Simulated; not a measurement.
# K4Ge2As4, PBE: a self-consistent calculation at fixed positions

Program: an electronic-structure code (development build), plane waves with its own PAW datasets. The cell is disordered. It was generated, and needn't be a real material.

## Input

Lengths are in Å, energies in eV and positions fractional. Keys for the starting density, mixing and convergence are left out.

```yaml
crystal:
  lattice:
    - [7.835159, -0.296484, -0.879407]
    - [0.318855, 5.606609, -0.328759]
    - [-0.145118, 0.442555, 7.049422]
  atoms:
    - { symbol: K, position: [0.632383, 0.952966, 0.088344] }
    - { symbol: K, position: [0.258054, 0.754222, 0.621847] }
    - { symbol: K, position: [0.916722, 0.441754, 0.276321] }
    - { symbol: K, position: [0.163553, 0.934361, 0.105047] }
    - { symbol: Ge, position: [0.407485, 0.33758, 0.307511] }
    - { symbol: Ge, position: [0.634457, 0.612621, 0.533359] }
    - { symbol: As, position: [0.575834, 0.110415, 0.614407] }
    - { symbol: As, position: [0.569713, 0.455952, 0.874204] }
    - { symbol: As, position: [0.887833, 0.916657, 0.720352] }
    - { symbol: As, position: [0.911918, 0.389081, 0.782365] }
kpoints:
  mp_grid: { grid: [3, 3, 3], shift: [0.0, 0.0, 0.5] }
magnetization:
  spin_polarized: false
scf:
  occupations: { method: fermi_dirac }
  lower_state_search: "off"
hamiltonian:
  pseudopotentials: { kind: paw }
  xc: pbe
basis:
  ecutwfc: 420
```

## Result

- Free energy: -34165.2587 eV per cell, -3416.5259 eV per atom (its zero depends on the PAW datasets)
- Energy extrapolated to zero smearing: -34165.1705 eV per cell
- Valence electrons: 124
- k-points at the start of the run: 14
- Spin: not polarised

Electrons near each atom are the smooth valence density's integral over a sphere (radii in Å: K 1.40, Ge 1.40, As 1.40). The spheres may overlap, only waves up to 11 Å⁻¹ are summed, and the values aren't ionic charges.

| Atom | Electrons |
|---|---|
| K 1 | 7.88 |
| K 2 | 7.88 |
| K 3 | 7.84 |
| K 4 | 7.85 |
| Ge 5 | 12.68 |
| Ge 6 | 12.71 |
| As 7 | 13.88 |
| As 8 | 13.88 |
| As 9 | 13.88 |
| As 10 | 13.78 |

Long-wave Fourier components of the smooth valence density, as its integral over the cell times exp(-iG·r), in electrons:

| h k l | d, Å | Re | Im |
|---|---|---|---|
| 1 0 0 | 7.816 | -17.0 | 26.5 |
| 0 0 1 | 7.001 | -11.7 | 25.5 |
| 0 1 0 | 5.623 | -10.2 | -6.81 |
| 1 0 -1 | 5.601 | 34.3 | -9.70 |
| 1 0 1 | 4.899 | -12.9 | 3.59 |
| 1 1 0 | 4.622 | 9.63 | 3.33 |
| 1 -1 0 | 4.510 | 4.26 | -14.7 |
| 0 1 1 | 4.398 | -3.64 | -1.60 |
| 0 1 -1 | 4.370 | 8.20 | -5.92 |
| 1 1 -1 | 3.996 | 3.64 | -19.5 |
| 1 -1 -1 | 3.942 | 2.55 | 5.17 |
| 2 0 0 | 3.908 | 18.0 | -2.79 |
| 1 1 1 | 3.732 | 7.50 | 7.67 |
| 1 -1 1 | 3.656 | -2.68 | -5.90 |

This state isn't known to be the ground state.
